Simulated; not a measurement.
# GdBi2O4I, PBE +U: a self-consistent calculation at fixed positions

Program: an electronic-structure code (development build), plane waves with its own PAW datasets. The cell is a slab in vacuum. It was generated, and needn't be a real material.

## Input

Lengths are in Å, energies in eV and positions fractional. Keys for the starting density, mixing and convergence are left out.

```yaml
crystal:
  lattice:
    - [3.964157, 0.0, 0.0]
    - [0.005708, 9.728052, 0.0]
    - [0.0, 0.0, 12.305438]
  atoms:
    - { symbol: Gd, position: [0.962218, 0.988723, 0.238579] }
    - { symbol: Bi, position: [0.514164, 0.74062, 0.079314] }
    - { symbol: Bi, position: [0.447427, 0.258177, 0.094068] }
    - { symbol: O, position: [0.503432, 0.840676, 0.238653] }
    - { symbol: O, position: [0.965614, 0.863049, 0.083119] }
    - { symbol: O, position: [0.484934, 0.137071, 0.243715] }
    - { symbol: O, position: [0.025262, 0.135301, 0.077947] }
    - { symbol: I, position: [0.985785, 0.497126, 0.242269] }
kpoints:
  mp_grid: { grid: [5, 2, 1], shift: [0.5, 0.5, 0.0] }
magnetization:
  spin_polarized: true
scf:
  occupations: { method: fermi_dirac, width: 0.0432 }
hamiltonian:
  pseudopotentials: { kind: paw }
  xc: pbe
  hubbard: { projectors: atomic, sites: [{ species: Gd, l: f, u_eff: 2.9 }] }
basis:
  ecutwfc: 420
```

## Result

- Free energy: -43909.3571 eV per cell, -5488.6696 eV per atom (its zero depends on the PAW datasets)
- Energy extrapolated to zero smearing: -43909.3571 eV per cell
- Valence electrons: 89
- k-points at the start of the run: 5
- Spin: collinear
- Total spin moment of the cell: about 7.0 μB

Electrons near each atom are the smooth valence density's integral over a sphere (radii in Å: Gd 1.40, Bi 1.40, O 0.95, I 1.40). The spheres may overlap, only waves up to 11 Å⁻¹ are summed, and the values aren't ionic charges. The spin moments are the program's own, from other spheres that don't overlap.

| Atom | Electrons | Spin moment, μB |
|---|---|---|
| Gd 1 | 15.64 | 6.83 |
| Bi 2 | 12.66 | 0.00 |
| Bi 3 | 12.72 | 0.00 |
| O 4 | 5.59 | -0.01 |
| O 5 | 5.60 | -0.01 |
| O 6 | 5.59 | -0.01 |
| O 7 | 5.59 | -0.01 |
| I 8 | 15.03 | 0.00 |

Eigenvalues of the Hubbard occupation matrices (spin up; spin down):

- Gd 1 4f: 1.00 1.00 1.00 1.00 1.00 1.00 1.00; 0.01 0.01 0.01 0.01 0.01 0.02 0.04

Long-wave Fourier components of the smooth valence density, as its integral over the cell times exp(-iG·r), in electrons:

| h k l | d, Å | Re | Im |
|---|---|---|---|
| 0 0 1 | 12.305 | 37.4 | -66.1 |
| 0 1 0 | 9.728 | 13.8 | 1.35 |
| 0 1 1 | 7.631 | 6.88 | -9.42 |
| 0 1 -1 | 7.631 | 6.03 | 11.0 |
| 0 0 2 | 6.153 | -23.9 | -36.5 |
| 0 1 2 | 5.200 | -3.86 | -6.04 |
| 0 1 -2 | 5.200 | -3.17 | 6.95 |
| 0 2 0 | 4.864 | 0.48 | 1.77 |
| 0 2 1 | 4.524 | -15.9 | -11.5 |
| 0 2 -1 | 4.524 | -20.0 | 11.6 |
| 0 0 3 | 4.102 | -7.00 | 5.01 |
| 1 0 0 | 3.964 | 5.11 | 1.65 |
| 0 2 2 | 3.816 | -30.0 | 13.1 |
| 0 2 -2 | 3.816 | -31.5 | -17.6 |

This state isn't known to be the ground state.
